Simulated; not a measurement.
# I6As2, r2SCAN: a self-consistent calculation at fixed positions

Program: an electronic-structure code (development build), plane waves with its own PAW datasets. The cell is a crystal's, with a point defect. It was generated, and needn't be a real material.

## Input

Lengths are in Å, energies in eV and positions fractional. Keys for the starting density, mixing and convergence are left out.

```yaml
crystal:
  lattice:
    - [3.712081, 6.320485, 0.038246]
    - [-3.601155, 6.256442, 0.027227]
    - [-0.026052, -4.154837, 7.091205]
  atoms:
    - { symbol: I, position: [0.2118, 0.18551, 0.593565] }
    - { symbol: As, position: [0.797366, 0.813343, 0.406013] }
    - { symbol: I, position: [0.421321, 0.073713, 0.236551] }
    - { symbol: I, position: [0.744553, 0.425136, 0.223863] }
    - { symbol: I, position: [0.070172, 0.750916, 0.239962] }
    - { symbol: I, position: [0.582723, 0.92701, 0.746854] }
    - { symbol: As, position: [0.239663, 0.57893, 0.757139] }
    - { symbol: I, position: [0.954604, 0.229072, 0.740917] }
kpoints:
  mp_grid: { grid: [3, 3, 3], shift: [0.5, 0.5, 0.5] }
magnetization:
  spin_polarized: false
scf:
  occupations: { method: gaussian, width: 0.0311 }
  lower_state_search: "off"
hamiltonian:
  pseudopotentials: { kind: paw }
  xc: r2scan
total_charge: -1
basis:
  ecutwfc: 500
```

## Result

- Free energy: -54887.0209 eV per cell, -6860.8776 eV per atom (its zero depends on the PAW datasets)
- Energy extrapolated to zero smearing: -54887.0189 eV per cell
- Valence electrons: 133
- k-points at the start of the run: 14
- Spin: not polarised

Electrons near each atom are the smooth valence density's integral over a sphere (radii in Å: I 1.40, As 1.40). The spheres may overlap, only waves up to 11 Å⁻¹ are summed, and the values aren't ionic charges.

| Atom | Electrons |
|---|---|
| I 1 | 15.27 |
| As 2 | 13.77 |
| I 3 | 15.12 |
| I 4 | 15.09 |
| I 5 | 15.10 |
| I 6 | 15.19 |
| As 7 | 13.75 |
| I 8 | 15.21 |

Long-wave Fourier components of the smooth valence density, as its integral over the cell times exp(-iG·r), in electrons:

| h k l | d, Å | Re | Im |
|---|---|---|---|
| 0 0 1 | 7.113 | -19.8 | -0.41 |
| 1 0 0 | 6.117 | 9.37 | -1.97 |
| 0 1 0 | 6.023 | 14.1 | -1.27 |
| 1 1 -1 | 6.014 | 8.69 | 2.79 |
| 1 0 -1 | 5.451 | -24.4 | -0.43 |
| 1 1 0 | 5.442 | -25.2 | -0.35 |
| 0 1 -1 | 5.402 | -27.2 | -1.95 |
| 1 0 1 | 4.106 | 9.95 | 2.83 |
| 0 1 1 | 4.069 | 5.33 | 3.10 |
| 1 1 -2 | 4.047 | 14.7 | -1.19 |
| 2 1 -1 | 3.664 | -13.0 | 2.50 |
| 1 -1 0 | 3.656 | -8.43 | -0.85 |
| 1 2 -1 | 3.609 | -14.0 | 0.55 |
| 0 0 2 | 3.556 | -59.0 | -8.31 |

This state isn't known to be the ground state.
